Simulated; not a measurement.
# Ga14Cs2, PBE: a self-consistent calculation at fixed positions

Program: an electronic-structure code (development build), plane waves with its own PAW datasets. The cell matches entry 1525536 of the Crystallography Open Database, at 1.004 times its volume per atom.

## Input

Lengths are in Å, energies in eV and positions fractional. Keys for the starting density, mixing and convergence are left out.

```yaml
crystal:
  lattice:
    - [6.629475, 0.0, 0.0]
    - [-3.314737, 5.741295, 0.0]
    - [-3.314737, 1.913765, 9.695527]
  atoms:
    - { symbol: Ga, position: [0.4602, 0.5398, 0.3806] }
    - { symbol: Ga, position: [0.5398, 0.4602, 0.6194] }
    - { symbol: Ga, position: [0.2174, 0.7826, 0.2322] }
    - { symbol: Ga, position: [0.2174, 0.2026, 0.2322] }
    - { symbol: Ga, position: [0.7974, 0.7826, 0.2322] }
    - { symbol: Ga, position: [0.7826, 0.2174, 0.7678] }
    - { symbol: Ga, position: [0.2026, 0.2174, 0.7678] }
    - { symbol: Ga, position: [0.7826, 0.7974, 0.7678] }
    - { symbol: Ga, position: [0.8118, 0.1882, 0.0504] }
    - { symbol: Ga, position: [0.8118, 0.5732, 0.0504] }
    - { symbol: Ga, position: [0.4268, 0.1882, 0.0504] }
    - { symbol: Ga, position: [0.1882, 0.8118, 0.9496] }
    - { symbol: Ga, position: [0.5732, 0.8118, 0.9496] }
    - { symbol: Ga, position: [0.1882, 0.4268, 0.9496] }
    - { symbol: Cs, position: [0.8047, 0.1953, 0.4141] }
    - { symbol: Cs, position: [0.1953, 0.8047, 0.5859] }
kpoints:
  mp_grid: { grid: [3, 3, 2], shift: [0.5, 0.5, 0.0] }
magnetization:
  spin_polarized: false
scf:
  occupations: { method: fermi_dirac }
  lower_state_search: "off"
hamiltonian:
  pseudopotentials: { kind: paw }
  xc: pbe
basis:
  ecutwfc: 420
```

## Result

- Free energy: -64305.2302 eV per cell, -4019.0769 eV per atom (its zero depends on the PAW datasets)
- Energy extrapolated to zero smearing: -64305.1844 eV per cell
- Valence electrons: 200
- k-points at the start of the run: 8
- Spin: not polarised

Electrons near each atom are the smooth valence density's integral over a sphere (radii in Å: Ga 1.40, Cs 1.40). The spheres may overlap, only waves up to 11 Å⁻¹ are summed, and the values aren't ionic charges.

| Atom | Electrons |
|---|---|
| Ga 1 | 12.06 |
| Ga 2 | 12.06 |
| Ga 3 | 11.97 |
| Ga 4 | 11.96 |
| Ga 5 | 11.96 |
| Ga 6 | 11.97 |
| Ga 7 | 11.96 |
| Ga 8 | 11.96 |
| Ga 9 | 12.21 |
| Ga 10 | 12.21 |
| Ga 11 | 12.21 |
| Ga 12 | 12.21 |
| Ga 13 | 12.21 |
| Ga 14 | 12.21 |
| Cs 15 | 6.75 |
| Cs 16 | 6.75 |

Long-wave Fourier components of the smooth valence density, as its integral over the cell times exp(-iG·r), in electrons:

| h k l | d, Å | Re | Im |
|---|---|---|---|
| 0 0 1 | 9.695 | 47.5 | 0.00 |
| 0 1 0 | 5.633 | -5.20 | 0.00 |
| 1 0 0 | 5.633 | -5.20 | 0.00 |
| 1 -1 -1 | 5.633 | -5.19 | 0.00 |
| 0 1 1 | 5.340 | 22.1 | 0.00 |
| 1 0 -1 | 5.340 | 22.1 | 0.00 |
| 1 -1 0 | 5.340 | 22.1 | 0.00 |
| 0 0 2 | 4.848 | -4.57 | 0.00 |
| 0 1 -1 | 4.506 | 0.52 | 0.00 |
| 1 0 1 | 4.506 | 0.52 | 0.00 |
| 1 -1 -2 | 4.506 | 0.54 | 0.00 |
| 0 1 2 | 4.086 | -26.6 | 0.00 |
| 1 0 -2 | 4.086 | -26.6 | 0.00 |
| 1 -1 1 | 4.086 | -26.6 | 0.00 |

This state isn't known to be the ground state.
